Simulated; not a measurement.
# Ba2Ge2, PBE0: a self-consistent calculation at fixed positions

Program: an electronic-structure code (development build), plane waves with its own PAW datasets. The cell is a known structure type with other elements put in, then strained and with its atoms displaced. It was generated, and needn't be a real material.

## Input

Lengths are in Å, energies in eV and positions fractional. Keys for the starting density, mixing and convergence are left out.

```yaml
crystal:
  lattice:
    - [5.175626, -0.057572, -0.009008]
    - [2.656108, -5.754121, -0.077983]
    - [0.007401, -0.050891, -4.02155]
  atoms:
    - { symbol: Ba, position: [0.156571, 0.714418, 0.781952] }
    - { symbol: Ba, position: [0.871526, 0.267975, 0.264439] }
    - { symbol: Ge, position: [0.447858, 0.123092, 0.734967] }
    - { symbol: Ge, position: [0.556858, 0.904419, 0.257345] }
kpoints:
  mp_grid: { grid: [3, 2, 3], shift: [0, 0, 0] }
magnetization:
  spin_polarized: false
scf:
  occupations: { method: fermi_dirac }
hamiltonian:
  pseudopotentials: { kind: paw }
  xc: pbe0
basis:
  ecutwfc: 420
```

## Result

The hybrid ran on the mesh above. Its free energy and density were then corrected to a 4×3×5 mesh, by adding the change that a PBE run showed between the two meshes.

- Free energy: -20500.2671 eV per cell, -5125.0668 eV per atom (its zero depends on the PAW datasets)
- Valence electrons: 48
- k-points at the start of the run: 10
- Spin: not polarised

Electrons near each atom are the smooth valence density's integral over a sphere (radii in Å: Ba 1.40, Ge 1.40). The spheres may overlap, only waves up to 11 Å⁻¹ are summed, and the values aren't ionic charges.

| Atom | Electrons |
|---|---|
| Ba 1 | 7.37 |
| Ba 2 | 7.40 |
| Ge 3 | 13.12 |
| Ge 4 | 13.11 |

Long-wave Fourier components of the smooth valence density, as its integral over the cell times exp(-iG·r), in electrons:

| h k l | d, Å | Re | Im |
|---|---|---|---|
| 0 1 0 | 5.723 | 17.0 | -1.82 |
| 1 1 0 | 4.756 | -14.1 | 1.98 |
| 1 0 0 | 4.675 | -14.7 | -0.33 |
| 0 0 1 | 4.021 | -1.04 | -0.13 |
| 0 1 1 | 3.330 | 4.14 | -0.03 |
| 0 1 -1 | 3.251 | -6.65 | 3.08 |
| 1 2 0 | 3.105 | -16.0 | 1.73 |
| 1 1 1 | 3.091 | -10.5 | 1.33 |
| 1 0 -1 | 3.060 | -10.7 | -0.09 |
| 1 1 -1 | 3.050 | 13.5 | -0.40 |
| 1 -1 0 | 3.038 | -16.0 | 0.16 |
| 1 0 1 | 3.037 | 13.5 | -1.23 |
| 0 2 0 | 2.861 | -2.52 | -1.26 |
| 2 1 0 | 2.587 | 22.1 | -2.60 |

This state isn't known to be the ground state.
